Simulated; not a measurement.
# Te2NbLi, a composed functional: a self-consistent calculation at fixed positions

Program: an electronic-structure code (development build), plane waves with its own PAW datasets. The cell is a known structure type with other elements put in, then strained and with its atoms displaced. It was generated, and needn't be a real material.

## Input

Lengths are in Å, energies in eV and positions fractional. Keys for the starting density, mixing and convergence are left out.

```yaml
crystal:
  lattice:
    - [4.492223, -0.013034, 0.014886]
    - [-2.257399, 3.879092, -0.001119]
    - [0.023573, 0.011563, 7.044281]
  atoms:
    - { symbol: Te, position: [0.680372, 0.346158, 0.138646] }
    - { symbol: Te, position: [0.314815, 0.660528, 0.619269] }
    - { symbol: Nb, position: [0.333353, 0.667771, 0.00292] }
    - { symbol: Li, position: [0.006281, 0.028096, 0.400767] }
kpoints:
  mp_grid: { grid: [5, 5, 3], shift: [0.0, 0.5, 0.0] }
magnetization:
  spin_polarized: false
scf:
  occupations: { method: fermi_dirac }
  lower_state_search: "off"
hamiltonian:
  pseudopotentials: { kind: paw }
  xc: { exchange: r2scan, correlation: pbe }
basis:
  ecutwfc: 500
```

## Result

- Free energy: -18757.9442 eV per cell, -4689.4860 eV per atom (its zero depends on the PAW datasets)
- Energy extrapolated to zero smearing: -18757.8804 eV per cell
- Valence electrons: 48
- k-points at the start of the run: 38
- Spin: not polarised

Electrons near each atom are the smooth valence density's integral over a sphere (radii in Å: Te 1.40, Nb 1.40, Li 1.40). The spheres may overlap, only waves up to 11 Å⁻¹ are summed, and the values aren't ionic charges.

| Atom | Electrons |
|---|---|
| Te 1 | 14.27 |
| Te 2 | 14.13 |
| Nb 3 | 11.15 |
| Li 4 | 2.39 |

Long-wave Fourier components of the smooth valence density, as its integral over the cell times exp(-iG·r), in electrons:

| h k l | d, Å | Re | Im |
|---|---|---|---|
| 0 0 1 | 7.044 | 7.84 | -2.76 |
| 1 -1 0 | 3.896 | -14.5 | 7.16 |
| 1 0 0 | 3.876 | -11.5 | -7.55 |
| 0 1 0 | 3.873 | -14.7 | 7.25 |
| 0 0 2 | 3.522 | 7.40 | -19.7 |
| 1 -1 1 | 3.415 | -16.9 | -6.75 |
| 1 0 1 | 3.406 | 8.39 | 6.06 |
| 1 -1 -1 | 3.403 | 7.97 | -4.70 |
| 0 1 1 | 3.398 | -17.6 | -5.33 |
| 0 1 -1 | 3.389 | 7.56 | -4.77 |
| 1 0 -1 | 3.385 | -18.6 | 6.99 |
| 1 -1 2 | 2.618 | -2.31 | 17.1 |
| 1 0 2 | 2.616 | -2.23 | 1.55 |
| 0 1 2 | 2.610 | -1.14 | 17.1 |

This state isn't known to be the ground state.
